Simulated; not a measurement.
# N3C2, RPBE: a self-consistent calculation at fixed positions

Program: an electronic-structure code (development build), plane waves with its own PAW datasets. The system is an isolated atom, molecule or cluster in a periodic box.

## Input

Lengths are in Å, energies in eV and positions fractional. Keys for the starting density, mixing and convergence are left out.

```yaml
crystal:
  lattice:
    - [11.398886, 0.0, 0.0]
    - [0.0, 10.418921, 0.0]
    - [0.0, 0.0, 9.217533]
  atoms:
    - { symbol: "N", position: [0.46851659, 0.453376689, 0.455918049] }
    - { symbol: C, position: [0.45816508, 0.573218006, 0.499542244] }
    - { symbol: "N", position: [0.567127767, 0.394008775, 0.48810562] }
    - { symbol: C, position: [0.639864248, 0.457359543, 0.554637187] }
    - { symbol: "N", position: [0.360135752, 0.605991225, 0.445362813] }
kpoints:
  mp_grid: { grid: [1, 1, 1], shift: [0.0, 0.0, 0.0] }
magnetization:
  spin_polarized: true
scf:
  occupations: { method: fermi_dirac }
hamiltonian:
  pseudopotentials: { kind: paw }
  xc: rpbe
basis:
  ecutwfc: 420
```

## Result

- Free energy: -1651.6428 eV per cell, -330.3286 eV per atom (its zero depends on the PAW datasets)
- Energy extrapolated to zero smearing: -1651.6405 eV per cell
- Valence electrons: 23
- k-points at the start of the run: 1
- Spin: collinear
- Total spin moment of the cell: about 1.0 μB

Electrons near each atom are the smooth valence density's integral over a sphere (radii in Å: N 1.02, C 1.06). The spheres may overlap, only waves up to 11 Å⁻¹ are summed, and the values aren't ionic charges. The spin moments are the program's own, from other spheres that don't overlap.

| Atom | Electrons | Spin moment, μB |
|---|---|---|
| N 1 | 5.51 | 0.18 |
| C 2 | 4.87 | -0.13 |
| N 3 | 5.72 | -0.01 |
| C 4 | 4.15 | 0.07 |
| N 5 | 4.89 | 0.35 |

Long-wave Fourier components of the smooth valence density, as its integral over the cell times exp(-iG·r), in electrons:

| h k l | d, Å | Re | Im |
|---|---|---|---|
| 1 0 0 | 11.399 | -18.3 | -0.81 |
| 0 1 0 | 10.419 | -19.2 | -0.68 |
| 0 0 1 | 9.217 | -21.0 | -2.05 |
| 1 1 0 | 7.690 | 19.6 | 1.57 |
| 1 -1 0 | 7.690 | 11.0 | -0.83 |
| 1 0 1 | 7.167 | 14.5 | 2.56 |
| 1 0 -1 | 7.167 | 19.2 | -1.09 |
| 0 1 1 | 6.904 | 18.2 | 2.26 |
| 0 1 -1 | 6.904 | 16.9 | -0.83 |
| 1 1 1 | 5.905 | -16.3 | -3.53 |
| 1 1 -1 | 5.905 | -19.7 | 0.46 |
| 1 -1 1 | 5.905 | -7.96 | -0.11 |
| 1 -1 -1 | 5.905 | -12.3 | 1.74 |
| 2 0 0 | 5.699 | 8.22 | 1.20 |

This state isn't known to be the ground state.
